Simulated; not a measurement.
# Y2Pd6, r2SCAN: a self-consistent calculation at fixed positions

Program: an electronic-structure code (development build), plane waves with its own PAW datasets. The cell is disordered. It was generated, and needn't be a real material.

## Input

Lengths are in Å, energies in eV and positions fractional. Keys for the starting density, mixing and convergence are left out.

```yaml
crystal:
  lattice:
    - [5.438137, -0.696731, -0.051862]
    - [0.790803, 5.077071, -0.966303]
    - [0.60414, -0.384177, 5.471351]
  atoms:
    - { symbol: "Y", position: [0.165192, 0.088123, 0.304424] }
    - { symbol: "Y", position: [0.245652, 0.341801, 0.853175] }
    - { symbol: Pd, position: [0.987768, 0.601093, 0.32357] }
    - { symbol: Pd, position: [0.762814, 0.333668, 0.662664] }
    - { symbol: Pd, position: [0.667061, 0.954184, 0.313613] }
    - { symbol: Pd, position: [0.798059, 0.827327, 0.808753] }
    - { symbol: Pd, position: [0.654166, 0.343422, 0.12157] }
    - { symbol: Pd, position: [0.456891, 0.63777, 0.532342] }
kpoints:
  mp_grid: { grid: [4, 4, 4], shift: [0.5, 0.0, 0.0] }
magnetization:
  spin_polarized: false
scf:
  occupations: { method: methfessel_paxton, width: 0.0387 }
  lower_state_search: "off"
hamiltonian:
  pseudopotentials: { kind: paw }
  xc: r2scan
basis:
  ecutwfc: 500
```

## Result

- Free energy: -49635.3535 eV per cell, -6204.4192 eV per atom (its zero depends on the PAW datasets)
- Energy extrapolated to zero smearing: -49635.3535 eV per cell
- Valence electrons: 130
- k-points at the start of the run: 32
- Spin: not polarised

Electrons near each atom are the smooth valence density's integral over a sphere (radii in Å: Y 1.40, Pd 1.40). The spheres may overlap, only waves up to 11 Å⁻¹ are summed, and the values aren't ionic charges.

| Atom | Electrons |
|---|---|
| Y 1 | 8.96 |
| Y 2 | 8.91 |
| Pd 3 | 17.53 |
| Pd 4 | 17.59 |
| Pd 5 | 17.58 |
| Pd 6 | 17.25 |
| Pd 7 | 17.52 |
| Pd 8 | 17.46 |

Long-wave Fourier components of the smooth valence density, as its integral over the cell times exp(-iG·r), in electrons:

| h k l | d, Å | Re | Im |
|---|---|---|---|
| 1 0 0 | 5.442 | -5.74 | 38.5 |
| 0 0 1 | 5.327 | -17.3 | -9.30 |
| 0 1 0 | 5.075 | -14.2 | 1.72 |
| 0 1 -1 | 4.211 | 4.09 | -8.55 |
| 1 0 1 | 4.053 | 0.12 | 0.68 |
| 1 1 0 | 3.819 | -0.61 | 8.18 |
| 1 -1 0 | 3.613 | -0.77 | 1.48 |
| 1 0 -1 | 3.600 | 7.11 | 3.65 |
| 1 -1 1 | 3.409 | -0.80 | 2.20 |
| 0 1 1 | 3.302 | 5.17 | -19.6 |
| 1 1 -1 | 3.257 | -9.85 | 3.21 |
| 1 1 1 | 2.970 | 1.32 | 18.0 |
| 2 0 0 | 2.721 | -15.4 | -8.56 |
| 1 -1 -1 | 2.695 | 14.4 | -26.0 |

This state isn't known to be the ground state.
